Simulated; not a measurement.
# AgHg2Ti, r2SCAN +U with spin-orbit coupling: a self-consistent calculation at fixed positions

Program: an electronic-structure code (development build), plane waves with its own PAW datasets. The cell matches entry 1509376 of the Crystallography Open Database, at 0.995 times its volume per atom.

## Input

Lengths are in Å, energies in eV and positions fractional. Keys for the starting density, mixing and convergence are left out.

```yaml
crystal:
  lattice:
    - [4.142574, 0.0, 0.0]
    - [0.0, 4.142574, 0.0]
    - [0.0, 0.0, 4.052735]
  atoms:
    - { symbol: Ag, position: [0.0, 0.0, 0.0] }
    - { symbol: Hg, position: [0.0, 0.5, 0.5] }
    - { symbol: Hg, position: [0.5, 0.0, 0.5] }
    - { symbol: Ti, position: [0.5, 0.5, 0.0] }
kpoints:
  mp_grid: { grid: [4, 4, 5], shift: [0.5, 0.5, 0.5] }
magnetization:
  noncollinear: true
  spin_orbit: true
scf:
  occupations: { method: methfessel_paxton, width: 0.1889 }
hamiltonian:
  pseudopotentials: { kind: paw_fr }
  xc: r2scan
  hubbard:
    projectors: all-electron-ortho-atomic
    sites: [{ species: Ag, l: d, u: 6.53, j: 0.58 }]
    double_counting: amf
basis:
  ecutwfc: 500
```

## Result

- Free energy: -37705.2748 eV per cell, -9426.3187 eV per atom (its zero depends on the PAW datasets)
- Energy extrapolated to zero smearing: -37705.2753 eV per cell
- Valence electrons: 71
- k-points at the start of the run: 9
- Spin: spinor wavefunctions, with every site's spin moment under 0.01 μB

Electrons near each atom are the smooth valence density's integral over a sphere (radii in Å: Ag 1.40, Hg 1.40, Ti 1.40). The spheres may overlap, only waves up to 11 Å⁻¹ are summed, and the values aren't ionic charges.

| Atom | Electrons |
|---|---|
| Ag 1 | 18.25 |
| Hg 2 | 18.84 |
| Hg 3 | 18.84 |
| Ti 4 | 10.72 |

Eigenvalues of the Hubbard occupation matrices (spin and orbital together):

- Ag 1 4d: 0.96 0.96 0.98 0.98 0.98 0.98 0.99 0.99 0.99 0.99

Long-wave Fourier components of the smooth valence density, as its integral over the cell times exp(-iG·r), in electrons:

| h k l | d, Å | Re | Im |
|---|---|---|---|
| 0 1 0 | 4.143 | 6.21 | 0.00 |
| 1 0 0 | 4.143 | 6.21 | 0.00 |
| 0 0 1 | 4.053 | -6.63 | 0.00 |
| 1 1 0 | 2.929 | -5.02 | 0.00 |
| 1 -1 0 | 2.929 | -5.02 | 0.00 |
| 0 1 1 | 2.897 | 5.32 | 0.00 |
| 0 1 -1 | 2.897 | 5.32 | 0.00 |
| 1 0 1 | 2.897 | 5.32 | 0.00 |
| 1 0 -1 | 2.897 | 5.32 | 0.00 |
| 1 1 1 | 2.374 | 35.7 | 0.00 |
| 1 1 -1 | 2.374 | 35.7 | 0.00 |
| 1 -1 1 | 2.374 | 35.7 | 0.00 |
| 1 -1 -1 | 2.374 | 35.7 | 0.00 |
| 0 2 0 | 2.071 | 30.1 | 0.00 |

A later search on this cell and these settings reached a state 24 meV per atom lower, so the state above isn't the ground state.
